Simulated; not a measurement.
# Li4Mo2, PBE: a self-consistent calculation at fixed positions

Program: an electronic-structure code (development build), plane waves with its own PAW datasets. The cell is a known structure type with other elements put in, at an estimated volume. It was generated, and needn't be a real material.

## Input

Lengths are in Å, energies in eV and positions fractional. Keys for the starting density, mixing and convergence are left out.

```yaml
crystal:
  lattice:
    - [0.0, 3.426325, 3.426325]
    - [3.426325, 0.0, 3.426325]
    - [3.426325, 3.426325, 0.0]
  atoms:
    - { symbol: Li, position: [0.625, 0.625, 0.625] }
    - { symbol: Li, position: [0.125, 0.625, 0.625] }
    - { symbol: Li, position: [0.625, 0.625, 0.125] }
    - { symbol: Li, position: [0.625, 0.125, 0.625] }
    - { symbol: Mo, position: [0.0, 0.0, 0.0], spin: 2, spin_axis: [-0.83055, 0.31005, 0.46265] }
    - { symbol: Mo, position: [0.25, 0.25, 0.25], spin: 2, spin_axis: [-0.81166, -0.10358, 0.57487] }
kpoints:
  mp_grid: { grid: [5, 5, 5], shift: [0.0, 0.0, 0.0] }
magnetization:
  noncollinear: true
  spin_orbit: false
scf:
  occupations: { method: gaussian, width: 0.0813 }
hamiltonian:
  pseudopotentials: { kind: paw }
  xc: pbe
basis:
  ecutwfc: 420
```

## Result

- Free energy: -10727.4773 eV per cell, -1787.9129 eV per atom (its zero depends on the PAW datasets)
- Energy extrapolated to zero smearing: -10727.4667 eV per cell
- Valence electrons: 40
- k-points at the start of the run: 10
- Spin: spinor wavefunctions, with every site's spin moment under 0.01 μB

Electrons near each atom are the smooth valence density's integral over a sphere (radii in Å: Li 1.40, Mo 1.40). The spheres may overlap, only waves up to 11 Å⁻¹ are summed, and the values aren't ionic charges.

| Atom | Electrons |
|---|---|
| Li 1 | 3.12 |
| Li 2 | 3.12 |
| Li 3 | 3.12 |
| Li 4 | 3.12 |
| Mo 5 | 12.44 |
| Mo 6 | 12.44 |

Long-wave Fourier components of the smooth valence density, as its integral over the cell times exp(-iG·r), in electrons:

| h k l | d, Å | Re | Im |
|---|---|---|---|
| 1 1 1 | 3.956 | 6.69 | 6.69 |
| 0 0 1 | 3.956 | 6.69 | -6.69 |
| 0 1 0 | 3.956 | 6.69 | -6.69 |
| 1 0 0 | 3.956 | 6.69 | -6.69 |
| 1 1 2 | 2.423 | 11.6 | 0.00 |
| 1 2 1 | 2.423 | 11.6 | 0.00 |
| 1 -1 0 | 2.423 | 11.6 | 0.00 |
| 2 1 1 | 2.423 | 11.6 | 0.00 |
| 0 1 -1 | 2.423 | 11.6 | 0.00 |
| 1 0 -1 | 2.423 | 11.6 | 0.00 |
| 0 2 1 | 2.066 | 6.74 | 6.74 |
| 1 2 2 | 2.066 | 6.74 | -6.74 |
| 2 0 1 | 2.066 | 6.74 | 6.74 |
| 2 1 2 | 2.066 | 6.74 | -6.74 |

This state isn't known to be the ground state.
